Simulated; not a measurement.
# Nd2Bi2, PBE: a self-consistent calculation at fixed positions

Program: an electronic-structure code (development build), plane waves with its own PAW datasets. The cell is strained, with displaced atoms. It was generated, and needn't be a real material.

## Input

Lengths are in Å, energies in eV and positions fractional. Keys for the starting density, mixing and convergence are left out.

```yaml
crystal:
  lattice:
    - [-3.216219, -0.042945, 3.115135]
    - [3.167422, -0.028355, 3.066338]
    - [0.01459, 6.458518, -0.071299]
  atoms:
    - { symbol: Nd, position: [0.058245, 0.013191, 0.041188] }
    - { symbol: Nd, position: [0.523192, 0.524061, 0.464984] }
    - { symbol: Bi, position: [0.994148, 0.038138, 0.496009] }
    - { symbol: Bi, position: [0.577239, 0.543493, 0.045418] }
kpoints:
  mp_grid: { grid: [4, 4, 3], shift: [0.0, 0.5, 0.0] }
magnetization:
  spin_polarized: false
scf:
  occupations: { method: fermi_dirac }
  lower_state_search: "off"
hamiltonian:
  pseudopotentials: { kind: paw }
  xc: pbe
basis:
  ecutwfc: 420
```

## Result

- Free energy: -39454.1729 eV per cell, -9863.5432 eV per atom (its zero depends on the PAW datasets)
- Energy extrapolated to zero smearing: -39453.5359 eV per cell
- Valence electrons: 58
- k-points at the start of the run: 24
- Spin: not polarised

Electrons near each atom are the smooth valence density's integral over a sphere (radii in Å: Nd 1.40, Bi 1.40). The spheres may overlap, only waves up to 11 Å⁻¹ are summed, and the values aren't ionic charges.

| Atom | Electrons |
|---|---|
| Nd 1 | 11.58 |
| Nd 2 | 11.64 |
| Bi 3 | 13.10 |
| Bi 4 | 13.17 |

Long-wave Fourier components of the smooth valence density, as its integral over the cell times exp(-iG·r), in electrons:

| h k l | d, Å | Re | Im |
|---|---|---|---|
| 0 0 1 | 6.457 | -0.65 | -9.48 |
| 1 0 0 | 4.475 | 0.74 | 3.57 |
| 0 1 0 | 4.406 | 0.16 | 1.01 |
| 1 0 -1 | 3.712 | -3.39 | -2.01 |
| 0 1 -1 | 3.662 | -3.34 | 0.88 |
| 1 0 1 | 3.645 | -1.84 | 1.97 |
| 0 1 1 | 3.618 | -1.80 | 4.96 |
| 0 0 2 | 3.229 | 28.3 | -4.68 |
| 1 -1 0 | 3.192 | 30.2 | -1.39 |
| 1 1 0 | 3.090 | 26.4 | -12.2 |
| 1 -1 -1 | 2.866 | 0.38 | -0.07 |
| 1 -1 1 | 2.856 | -1.28 | -10.4 |
| 1 1 -1 | 2.812 | 0.09 | 0.23 |
| 1 1 1 | 2.763 | -4.85 | -8.33 |

This state isn't known to be the ground state.
